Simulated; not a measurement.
# Sn6PdLu2, a composed functional: a self-consistent calculation at fixed positions

Program: an electronic-structure code (development build), plane waves with its own PAW datasets. The cell is a known structure type with other elements put in, then strained and with its atoms displaced. It was generated, and needn't be a real material.

## Input

Lengths are in Å, energies in eV and positions fractional. Keys for the starting density, mixing and convergence are left out.

```yaml
crystal:
  lattice:
    - [4.38956, -0.009153, -0.013629]
    - [2.218486, -11.401398, 0.012603]
    - [0.013835, 0.007611, -4.470937]
  atoms:
    - { symbol: Sn, position: [0.690343, 0.589455, 0.473363] }
    - { symbol: Sn, position: [0.334635, 0.411924, 0.523836] }
    - { symbol: Sn, position: [0.082842, 0.854526, 0.507073] }
    - { symbol: Sn, position: [0.921365, 0.128083, 0.535894] }
    - { symbol: Sn, position: [0.424709, 0.14558, 0.96073] }
    - { symbol: Sn, position: [0.561942, 0.841422, 0.973422] }
    - { symbol: Pd, position: [0.524929, 0.99529, 0.442733] }
    - { symbol: Lu, position: [0.197651, 0.662148, 0.956802] }
    - { symbol: Lu, position: [0.824602, 0.35478, 0.033604] }
kpoints:
  mp_grid: { grid: [3, 1, 3], shift: [0, 0, 0] }
magnetization:
  spin_polarized: false
scf:
  occupations: { method: fermi_dirac }
hamiltonian:
  pseudopotentials: { kind: paw }
  xc:
    exchange: pbe
    correlation: pbe
    exx: { coeff: 0.347, omega: 0.32 }
basis:
  ecutwfc: 420
```

## Result

The hybrid ran on the mesh above. Its free energy and density were then corrected to a 4×2×4 mesh, by adding the change that a PBE run showed between the two meshes.

- Free energy: -72623.9478 eV per cell, -8069.3275 eV per atom (its zero depends on the PAW datasets)
- Valence electrons: 152
- k-points at the start of the run: 5
- Spin: not polarised

Electrons near each atom are the smooth valence density's integral over a sphere (radii in Å: Sn 1.40, Pd 1.40, Lu 1.40). The spheres may overlap, only waves up to 11 Å⁻¹ are summed, and the values aren't ionic charges.

| Atom | Electrons |
|---|---|
| Sn 1 | 12.30 |
| Sn 2 | 12.30 |
| Sn 3 | 12.30 |
| Sn 4 | 12.29 |
| Sn 5 | 12.25 |
| Sn 6 | 12.30 |
| Pd 7 | 17.57 |
| Lu 8 | 22.84 |
| Lu 9 | 22.72 |

Long-wave Fourier components of the smooth valence density, as its integral over the cell times exp(-iG·r), in electrons:

| h k l | d, Å | Re | Im |
|---|---|---|---|
| 0 1 0 | 11.397 | 0.13 | 3.67 |
| 0 2 0 | 5.698 | -0.61 | 1.46 |
| 0 0 1 | 4.471 | 4.85 | 3.04 |
| 1 1 0 | 4.314 | 6.63 | -1.30 |
| 1 0 0 | 4.307 | -8.50 | 0.80 |
| 0 1 -1 | 4.167 | -15.6 | 1.08 |
| 0 1 1 | 4.157 | -24.0 | -0.60 |
| 1 2 0 | 3.808 | -34.5 | 7.54 |
| 0 3 0 | 3.799 | 17.8 | -9.76 |
| 1 -1 0 | 3.794 | -34.2 | 1.68 |
| 0 2 -1 | 3.523 | -44.6 | 8.01 |
| 0 2 1 | 3.512 | -27.8 | -6.71 |
| 1 3 0 | 3.169 | -2.99 | -1.60 |
| 1 -2 0 | 3.155 | -1.90 | 5.62 |

This state isn't known to be the ground state.
